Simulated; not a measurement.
# In2F6, PBE: a self-consistent calculation at fixed positions

Program: an electronic-structure code (development build), plane waves with its own PAW datasets. The cell is a known structure type with other elements put in, then strained and with its atoms displaced. It was generated, and needn't be a real material.

## Input

Lengths are in Å, energies in eV and positions fractional. Keys for the starting density, mixing and convergence are left out.

```yaml
crystal:
  lattice:
    - [5.437396, -0.00393, 0.000436]
    - [-2.722101, 4.71859, -0.013752]
    - [-2.719455, 1.560672, 4.679979]
  atoms:
    - { symbol: In, position: [0.020082, 0.996466, 0.978407] }
    - { symbol: In, position: [0.510013, 0.50792, 0.471529] }
    - { symbol: F, position: [0.20132, 0.713564, 0.254236] }
    - { symbol: F, position: [0.358174, 0.242829, 0.238035] }
    - { symbol: F, position: [0.763874, 0.851921, 0.263489] }
    - { symbol: F, position: [0.864209, 0.391134, 0.726814] }
    - { symbol: F, position: [0.598281, 0.713664, 0.770004] }
    - { symbol: F, position: [0.282387, 0.178033, 0.749652] }
kpoints:
  mp_grid: { grid: [4, 4, 4], shift: [0.0, 0.5, 0.5] }
magnetization:
  spin_polarized: false
scf:
  occupations: { method: fermi_dirac }
  lower_state_search: "off"
hamiltonian:
  pseudopotentials: { kind: paw }
  xc: pbe
basis:
  ecutwfc: 420
```

## Result

- Free energy: -16047.7734 eV per cell, -2005.9717 eV per atom (its zero depends on the PAW datasets)
- Energy extrapolated to zero smearing: -16047.7734 eV per cell
- Valence electrons: 68
- k-points at the start of the run: 32
- Spin: not polarised

Electrons near each atom are the smooth valence density's integral over a sphere (radii in Å: In 1.40, F 0.96). The spheres may overlap, only waves up to 11 Å⁻¹ are summed, and the values aren't ionic charges.

| Atom | Electrons |
|---|---|
| In 1 | 11.84 |
| In 2 | 12.00 |
| F 3 | 6.82 |
| F 4 | 6.77 |
| F 5 | 6.76 |
| F 6 | 6.74 |
| F 7 | 6.69 |
| F 8 | 6.78 |

Long-wave Fourier components of the smooth valence density, as its integral over the cell times exp(-iG·r), in electrons:

| h k l | d, Å | Re | Im |
|---|---|---|---|
| 0 0 1 | 4.685 | -0.32 | -0.46 |
| 0 1 0 | 4.479 | -0.95 | 2.11 |
| 1 -1 -1 | 4.465 | 1.99 | -0.46 |
| 1 0 0 | 4.460 | -3.93 | -2.98 |
| 1 -1 0 | 3.920 | 24.8 | -3.46 |
| 1 0 -1 | 3.916 | 22.2 | -4.61 |
| 0 1 1 | 3.906 | 26.0 | -3.15 |
| 0 1 -1 | 2.825 | 7.11 | 2.96 |
| 1 -1 -2 | 2.813 | 9.07 | -6.06 |
| 1 0 1 | 2.812 | 7.02 | -0.53 |
| 1 -2 -1 | 2.724 | 1.22 | -5.35 |
| 1 1 0 | 2.720 | 2.92 | -3.60 |
| 2 -1 -1 | 2.719 | -4.26 | -2.14 |
| 1 -1 1 | 2.417 | 0.81 | -1.19 |

This state isn't known to be the ground state.
